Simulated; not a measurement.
# C2, PBE: a self-consistent calculation at fixed positions

Program: an electronic-structure code (development build), plane waves with its own PAW datasets. The system is an isolated atom, molecule or cluster in a periodic box.

## Input

Lengths are in Å, energies in eV and positions fractional. Keys for the starting density, mixing and convergence are left out.

```yaml
crystal:
  lattice:
    - [10.728244, 0.0, 0.0]
    - [0.0, 11.3684, 0.0]
    - [0.0, 0.0, 11.110329]
  atoms:
    - { symbol: C, position: [0.51373338, 0.449904579, 0.450420262], spin: 1.0 }
    - { symbol: C, position: [0.48626662, 0.550095421, 0.549579738], spin: 1.0 }
kpoints:
  mp_grid: { grid: [1, 1, 1], shift: [0.0, 0.0, 0.0] }
magnetization:
  spin_polarized: true
scf:
  occupations: { method: gaussian, width: 0.0625 }
hamiltonian:
  pseudopotentials: { kind: paw }
  xc: pbe
basis:
  ecutwfc: 420
```

## Result

- Free energy: -491.6148 eV per cell, -245.8074 eV per atom (its zero depends on the PAW datasets)
- Energy extrapolated to zero smearing: -491.6148 eV per cell
- Valence electrons: 8
- k-points at the start of the run: 1 (the crystal's symmetry wasn't imposed)
- Spin: collinear
- Total spin moment of the cell: about 2.0 μB

Electrons near each atom are the smooth valence density's integral over a sphere (radii in Å: C 1.06). The spheres may overlap, only waves up to 11 Å⁻¹ are summed, and the values aren't ionic charges. The spin moments are the program's own, from other spheres that don't overlap.

| Atom | Electrons | Spin moment, μB |
|---|---|---|
| C 1 | 3.23 | 0.42 |
| C 2 | 3.23 | 0.42 |

Long-wave Fourier components of the smooth valence density, as its integral over the cell times exp(-iG·r), in electrons:

| h k l | d, Å | Re | Im |
|---|---|---|---|
| 0 1 0 | 11.368 | -7.23 | -0.02 |
| 0 0 1 | 11.110 | -7.22 | 0.01 |
| 1 0 0 | 10.728 | -7.56 | -0.07 |
| 0 1 1 | 7.946 | 5.77 | 0.01 |
| 0 1 -1 | 7.946 | 7.30 | 0.03 |
| 1 1 0 | 7.803 | 7.04 | 0.08 |
| 1 -1 0 | 7.803 | 6.63 | 0.03 |
| 1 0 1 | 7.718 | 7.05 | 0.05 |
| 1 0 -1 | 7.718 | 6.61 | 0.05 |
| 1 1 1 | 6.385 | -5.84 | -0.04 |
| 1 1 -1 | 6.385 | -6.89 | -0.09 |
| 1 -1 1 | 6.385 | -6.93 | -0.02 |
| 1 -1 -1 | 6.385 | -5.09 | -0.01 |
| 0 2 0 | 5.684 | 5.29 | 0.01 |

This state isn't known to be the ground state.
